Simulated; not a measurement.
# Bi2Ba2S8B2, PBEsol: a self-consistent calculation at fixed positions

Program: an electronic-structure code (development build), plane waves with its own PAW datasets. The cell is strained, with displaced atoms. It was generated, and needn't be a real material.

## Input

Lengths are in Å, energies in eV and positions fractional. Keys for the starting density, mixing and convergence are left out.

```yaml
crystal:
  lattice:
    - [-0.014394, 6.309926, -0.008684]
    - [7.420259, -3.172235, -0.045488]
    - [1.5532, 0.006792, -7.448289]
  atoms:
    - { symbol: Bi, position: [0.45702, 0.912552, 0.268984] }
    - { symbol: Bi, position: [0.543501, 0.101901, 0.743412] }
    - { symbol: Ba, position: [0.824368, 0.636075, 0.703715] }
    - { symbol: Ba, position: [0.153702, 0.356744, 0.31835] }
    - { symbol: S, position: [0.303033, 0.673215, 0.567059] }
    - { symbol: S, position: [0.669868, 0.325489, 0.442243] }
    - { symbol: S, position: [0.955757, 0.932038, 0.3257] }
    - { symbol: S, position: [0.060034, 0.081969, 0.666271] }
    - { symbol: S, position: [0.631453, 0.723508, 0.072717] }
    - { symbol: S, position: [0.883221, 0.269175, 0.938594] }
    - { symbol: S, position: [0.380746, 0.286779, 0.928183] }
    - { symbol: S, position: [0.105474, 0.710355, 0.060011] }
    - { symbol: B, position: [0.93231, 0.812281, 0.138019] }
    - { symbol: B, position: [0.083533, 0.205351, 0.845378] }
kpoints:
  mp_grid: { grid: [3, 3, 3], shift: [0.5, 0.5, 0.0] }
magnetization:
  spin_polarized: false
scf:
  occupations: { method: fermi_dirac, width: 0.021 }
  lower_state_search: "off"
hamiltonian:
  pseudopotentials: { kind: paw }
  xc: pbesol
basis:
  ecutwfc: 420
```

## Result

- Free energy: -43606.4067 eV per cell, -3114.7433 eV per atom (its zero depends on the PAW datasets)
- Energy extrapolated to zero smearing: -43606.4067 eV per cell
- Valence electrons: 104
- k-points at the start of the run: 14
- Spin: not polarised

Electrons near each atom are the smooth valence density's integral over a sphere (radii in Å: Bi 1.40, Ba 1.40, S 1.32, B 1.15). The spheres may overlap, only waves up to 11 Å⁻¹ are summed, and the values aren't ionic charges.

| Atom | Electrons |
|---|---|
| Bi 1 | 12.61 |
| Bi 2 | 12.70 |
| Ba 3 | 7.33 |
| Ba 4 | 7.35 |
| S 5 | 5.21 |
| S 6 | 5.24 |
| S 7 | 5.43 |
| S 8 | 5.49 |
| S 9 | 5.40 |
| S 10 | 5.56 |
| S 11 | 5.41 |
| S 12 | 5.49 |
| B 13 | 3.29 |
| B 14 | 3.35 |

Long-wave Fourier components of the smooth valence density, as the integral over the cell of the density times exp(-iG·r), in electrons:

| h k l | d, Å | Re | Im |
|---|---|---|---|
| 0 0 1 | 7.438 | -0.33 | 0.81 |
| 0 1 0 | 7.247 | 13.6 | -1.75 |
| 0 1 1 | 5.842 | 14.3 | -0.60 |
| 1 -1 0 | 5.796 | -10.7 | -1.16 |
| 1 0 0 | 5.775 | -6.23 | 0.05 |
| 1 0 1 | 4.765 | -6.41 | 0.86 |
| 1 -1 -1 | 4.764 | -8.47 | -0.95 |
| 0 1 -1 | 4.717 | -14.9 | 2.01 |
| 1 -1 1 | 4.401 | 14.3 | -0.05 |
| 1 0 -1 | 4.381 | 9.12 | 2.25 |
| 1 -2 0 | 3.845 | -10.0 | -0.11 |
| 1 1 0 | 3.826 | -10.8 | 0.54 |
| 0 0 2 | 3.719 | -16.0 | 1.91 |
| 1 -2 -1 | 3.674 | -11.4 | -1.10 |

This state isn't known to be the ground state.
